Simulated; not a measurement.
# Cd2Ti2O6, r2SCAN +U: a self-consistent calculation at fixed positions

Program: an electronic-structure code (development build), plane waves with its own PAW datasets. The cell is strained, with displaced atoms. It was generated, and needn't be a real material.

## Input

Lengths are in Å, energies in eV and positions fractional. Keys for the starting density, mixing and convergence are left out.

```yaml
crystal:
  lattice:
    - [2.390964, -1.663651, -4.264771]
    - [0.065189, 2.866364, -4.254517]
    - [3.349528, 1.673838, 4.18439]
  atoms:
    - { symbol: Cd, position: [0.293059, 0.367414, 0.029248] }
    - { symbol: Cd, position: [0.650052, 0.655535, 0.960602] }
    - { symbol: Ti, position: [0.189686, 0.109903, 0.465731] }
    - { symbol: Ti, position: [0.842097, 0.820455, 0.557504] }
    - { symbol: O, position: [0.544091, 0.961699, 0.75989] }
    - { symbol: O, position: [0.272973, 0.534164, 0.766052] }
    - { symbol: O, position: [0.958192, 0.244949, 0.733149] }
    - { symbol: O, position: [0.439857, 0.023958, 0.218729] }
    - { symbol: O, position: [0.741788, 0.454872, 0.249056] }
    - { symbol: O, position: [0.996561, 0.773466, 0.209677] }
kpoints:
  mp_grid: { grid: [4, 4, 4], shift: [0.5, 0.5, 0.0] }
magnetization:
  spin_polarized: true
scf:
  occupations: { method: fermi_dirac }
hamiltonian:
  pseudopotentials: { kind: paw }
  xc: r2scan
  hubbard:
    projectors: all-electron-ortho-atomic
    sites: [{ species: Ti, l: d, u_eff: 3.99 }]
    double_counting: amf
basis:
  ecutwfc: 500
```

## Result

- Free energy: -24958.2865 eV per cell, -2495.8287 eV per atom (its zero depends on the PAW datasets)
- Energy extrapolated to zero smearing: -24958.2861 eV per cell
- Valence electrons: 100
- k-points at the start of the run: 32
- Spin: collinear, with every site's spin moment under 0.01 μB

Electrons near each atom are the smooth valence density's integral over a sphere (radii in Å: Cd 1.40, Ti 1.40, O 0.95). The spheres may overlap, only waves up to 11 Å⁻¹ are summed, and the values aren't ionic charges.

| Atom | Electrons |
|---|---|
| Cd 1 | 19.68 |
| Cd 2 | 19.84 |
| Ti 3 | 11.34 |
| Ti 4 | 11.08 |
| O 5 | 5.84 |
| O 6 | 5.79 |
| O 7 | 5.80 |
| O 8 | 5.79 |
| O 9 | 5.70 |
| O 10 | 5.82 |

Long-wave Fourier components of the smooth valence density, as the integral over the cell of the density times exp(-iG·r), in electrons:

| h k l | d, Å | Re | Im |
|---|---|---|---|
| 0 0 1 | 4.844 | 17.6 | 2.47 |
| 1 0 0 | 4.274 | -6.24 | -2.27 |
| 1 1 -1 | 4.239 | -8.48 | 2.02 |
| 0 1 0 | 4.226 | -8.14 | 3.76 |
| 1 1 0 | 3.859 | -24.9 | -3.14 |
| 0 1 -1 | 3.763 | -23.5 | 2.16 |
| 1 0 -1 | 3.748 | -16.3 | -1.11 |
| 1 0 1 | 2.846 | -20.6 | -3.16 |
| 0 1 1 | 2.811 | -25.3 | 0.21 |
| 1 1 -2 | 2.780 | -27.2 | -3.52 |
| 2 1 -1 | 2.581 | 21.8 | 6.48 |
| 1 2 -1 | 2.564 | 24.2 | 5.00 |
| 1 -1 0 | 2.546 | 25.8 | 1.95 |
| 1 1 1 | 2.470 | -5.35 | 1.41 |

This state isn't known to be the ground state.
